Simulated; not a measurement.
# GaRb2Cl6, PBEsol: a self-consistent calculation at fixed positions

Program: an electronic-structure code (development build), plane waves with its own PAW datasets. The cell is a known structure type with other elements put in, at an estimated volume. It was generated, and needn't be a real material.

## Input

Lengths are in Å, energies in eV and positions fractional. Keys for the starting density, mixing and convergence are left out.

```yaml
crystal:
  lattice:
    - [0.0, 4.961258, 4.961258]
    - [4.961258, 0.0, 4.961258]
    - [4.961258, 4.961258, 0.0]
  atoms:
    - { symbol: Ga, position: [0.0, 0.0, 0.0] }
    - { symbol: Rb, position: [0.25, 0.25, 0.25] }
    - { symbol: Rb, position: [0.75, 0.75, 0.75] }
    - { symbol: Cl, position: [0.76, 0.24, 0.24] }
    - { symbol: Cl, position: [0.24, 0.76, 0.24] }
    - { symbol: Cl, position: [0.24, 0.76, 0.76] }
    - { symbol: Cl, position: [0.76, 0.24, 0.76] }
    - { symbol: Cl, position: [0.24, 0.24, 0.76] }
    - { symbol: Cl, position: [0.76, 0.76, 0.24] }
kpoints:
  mp_grid: { grid: [3, 3, 3], shift: [0.0, 0.0, 0.0] }
magnetization:
  spin_polarized: false
scf:
  occupations: { method: methfessel_paxton, width: 0.0154 }
  lower_state_search: "off"
hamiltonian:
  pseudopotentials: { kind: paw }
  xc: pbesol
basis:
  ecutwfc: 420
```

## Result

- Free energy: -16553.9677 eV per cell, -1839.3297 eV per atom (its zero depends on the PAW datasets)
- Energy extrapolated to zero smearing: -16553.9673 eV per cell
- Valence electrons: 73
- k-points at the start of the run: 4
- Spin: not polarised

Electrons near each atom are the smooth valence density's integral over a sphere (radii in Å: Ga 1.40, Rb 1.40, Cl 1.28). The spheres may overlap, only waves up to 11 Å⁻¹ are summed, and the values aren't ionic charges.

| Atom | Electrons |
|---|---|
| Ga 1 | 12.15 |
| Rb 2 | 7.45 |
| Rb 3 | 7.45 |
| Cl 4 | 6.14 |
| Cl 5 | 6.14 |
| Cl 6 | 6.14 |
| Cl 7 | 6.14 |
| Cl 8 | 6.14 |
| Cl 9 | 6.14 |

Long-wave Fourier components of the smooth valence density, as its integral over the cell times exp(-iG·r), in electrons:

| h k l | d, Å | Re | Im |
|---|---|---|---|
| 0 0 1 | 5.729 | 13.6 | 0.00 |
| 0 1 0 | 5.729 | 13.6 | 0.00 |
| 1 0 0 | 5.729 | 13.6 | 0.00 |
| 1 1 1 | 5.729 | 13.6 | 0.00 |
| 0 1 1 | 4.961 | 9.07 | 0.00 |
| 1 0 1 | 4.961 | 9.07 | 0.00 |
| 1 1 0 | 4.961 | 9.07 | 0.00 |
| 0 1 -1 | 3.508 | 11.2 | 0.00 |
| 1 0 -1 | 3.508 | 11.2 | 0.00 |
| 1 1 2 | 3.508 | 11.2 | 0.00 |
| 1 2 1 | 3.508 | 11.2 | 0.00 |
| 1 -1 0 | 3.508 | 11.2 | 0.00 |
| 2 1 1 | 3.508 | 11.2 | 0.00 |
| 0 1 2 | 2.992 | 8.50 | 0.00 |

This state isn't known to be the ground state.
